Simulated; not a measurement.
# Ba2IrWO6, HSE06: a self-consistent calculation at fixed positions

Program: an electronic-structure code (development build), plane waves with its own PAW datasets. The cell is a known structure type with other elements put in, at an estimated volume. It was generated, and needn't be a real material.

## Input

Lengths are in Å, energies in eV and positions fractional. Keys for the starting density, mixing and convergence are left out.

```yaml
crystal:
  lattice:
    - [0.0, 5.541067, 0.0]
    - [5.541067, 0.0, 0.0]
    - [2.770533, 2.770533, -4.300197]
  atoms:
    - { symbol: Ba, position: [0.75, 0.25, 0.5] }
    - { symbol: Ba, position: [0.25, 0.75, 0.5] }
    - { symbol: Ir, position: [0.0, 0.0, 0.0] }
    - { symbol: W, position: [0.5, 0.5, 0.0] }
    - { symbol: O, position: [0.238, 0.272, 0.0] }
    - { symbol: O, position: [0.272, 0.762, 0.0] }
    - { symbol: O, position: [0.762, 0.728, 0.0] }
    - { symbol: O, position: [0.728, 0.238, 0.0] }
    - { symbol: O, position: [0.28, 0.28, 0.44] }
    - { symbol: O, position: [0.72, 0.72, 0.56] }
kpoints:
  mp_grid: { grid: [2, 2, 3], shift: [0, 0, 0] }
magnetization:
  spin_polarized: false
scf:
  occupations: { method: cold, width: 0.0863 }
hamiltonian:
  pseudopotentials: { kind: paw }
  xc: hse06
basis:
  ecutwfc: 420
```

## Result

The hybrid ran on the mesh above. Its free energy and density were then corrected to a 4×4×4 mesh, by adding the change that a PBE run showed between the two meshes.

- Free energy: -37640.1410 eV per cell, -3764.0141 eV per atom (its zero depends on the PAW datasets)
- Valence electrons: 87
- k-points at the start of the run: 8
- Spin: not polarised

Electrons near each atom are the smooth valence density's integral over a sphere (radii in Å: Ba 1.40, Ir 1.40, W 1.40, O 0.95). The spheres may overlap, only waves up to 11 Å⁻¹ are summed, and the values aren't ionic charges.

| Atom | Electrons |
|---|---|
| Ba 1 | 7.40 |
| Ba 2 | 7.40 |
| Ir 3 | 16.28 |
| W 4 | 13.58 |
| O 5 | 5.83 |
| O 6 | 5.83 |
| O 7 | 5.83 |
| O 8 | 5.83 |
| O 9 | 5.78 |
| O 10 | 5.78 |

Long-wave Fourier components of the smooth valence density, as its integral over the cell times exp(-iG·r), in electrons:

| h k l | d, Å | Re | Im |
|---|---|---|---|
| 0 1 0 | 4.658 | 0.49 | 0.00 |
| 0 1 1 | 4.658 | 0.49 | 0.00 |
| 1 0 0 | 4.658 | 0.49 | 0.00 |
| 1 0 1 | 4.658 | 0.49 | 0.00 |
| 0 0 1 | 4.300 | 22.4 | 0.00 |
| 1 -1 0 | 3.918 | 21.1 | 0.00 |
| 1 1 1 | 3.918 | 21.1 | 0.00 |
| 1 1 0 | 2.896 | 14.3 | 0.00 |
| 1 1 2 | 2.896 | 14.3 | 0.00 |
| 1 -1 1 | 2.896 | 14.3 | 0.00 |
| 1 -1 -1 | 2.896 | 14.3 | 0.00 |
| 0 2 1 | 2.771 | 13.4 | 0.00 |
| 2 0 1 | 2.771 | 13.4 | 0.00 |
| 0 1 2 | 2.546 | 6.22 | 0.00 |

This state isn't known to be the ground state.
